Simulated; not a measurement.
# AsCa3Cl3, r2SCAN with spin-orbit coupling: a self-consistent calculation at fixed positions

Program: an electronic-structure code (development build), plane waves with its own PAW datasets. The cell is a crystal's, with a point defect. It was generated, and needn't be a real material.

## Input

Lengths are in Å, energies in eV and positions fractional. Keys for the starting density, mixing and convergence are left out.

```yaml
crystal:
  lattice:
    - [5.696318, 0.083054, -0.083829]
    - [0.083054, 5.85574, -0.003718]
    - [-0.083829, -0.003718, 5.774916]
  atoms:
    - { symbol: As, position: [0.986262, 0.958888, 0.047588] }
    - { symbol: Ca, position: [0.514307, 0.004625, 0.962608] }
    - { symbol: Ca, position: [0.020294, 0.473343, 0.013314] }
    - { symbol: Ca, position: [0.018845, 0.983731, 0.458581] }
    - { symbol: Cl, position: [0.992306, 0.552015, 0.51301] }
    - { symbol: Cl, position: [0.491219, 0.06278, 0.556412] }
    - { symbol: Cl, position: [0.503542, 0.50734, 0.018866] }
kpoints:
  mp_grid: { grid: [3, 3, 3], shift: [0.5, 0.0, 0.0] }
magnetization:
  noncollinear: true
  spin_orbit: true
scf:
  occupations: { method: fermi_dirac }
hamiltonian:
  pseudopotentials: { kind: paw_fr }
  xc: r2scan
basis:
  ecutwfc: 500
```

## Result

- Free energy: -13588.7393 eV per cell, -1941.2485 eV per atom (its zero depends on the PAW datasets)
- Energy extrapolated to zero smearing: -13588.7393 eV per cell
- Valence electrons: 66
- k-points at the start of the run: 14
- Spin: spinor wavefunctions, with every site's spin moment under 0.01 μB

Electrons near each atom are the smooth valence density's integral over a sphere (radii in Å: As 1.40, Ca 1.40, Cl 1.28). The spheres may overlap, only waves up to 11 Å⁻¹ are summed, and the values aren't ionic charges.

| Atom | Electrons |
|---|---|
| As 1 | 14.39 |
| Ca 2 | 8.54 |
| Ca 3 | 8.37 |
| Ca 4 | 8.62 |
| Cl 5 | 6.27 |
| Cl 6 | 6.31 |
| Cl 7 | 6.25 |

Long-wave Fourier components of the smooth valence density, as its integral over the cell times exp(-iG·r), in electrons:

| h k l | d, Å | Re | Im |
|---|---|---|---|
| 0 1 0 | 5.854 | 15.3 | 2.67 |
| 0 0 1 | 5.773 | 15.5 | -3.04 |
| 1 0 0 | 5.693 | 15.6 | 0.01 |
| 1 1 0 | 4.141 | 0.27 | 7.28 |
| 1 0 -1 | 4.114 | -0.02 | 9.99 |
| 0 1 -1 | 4.112 | -1.46 | 2.57 |
| 0 1 1 | 4.109 | 1.77 | 0.05 |
| 1 -1 0 | 4.024 | 1.31 | -4.98 |
| 1 0 1 | 3.996 | 0.01 | -6.56 |
| 1 1 -1 | 3.400 | 3.43 | 9.21 |
| 1 -1 -1 | 3.333 | 4.11 | 12.6 |
| 1 1 1 | 3.331 | 3.78 | -6.25 |
| 1 -1 1 | 3.270 | 3.84 | -2.79 |
| 0 2 0 | 2.927 | 33.4 | 2.65 |

This state isn't known to be the ground state.
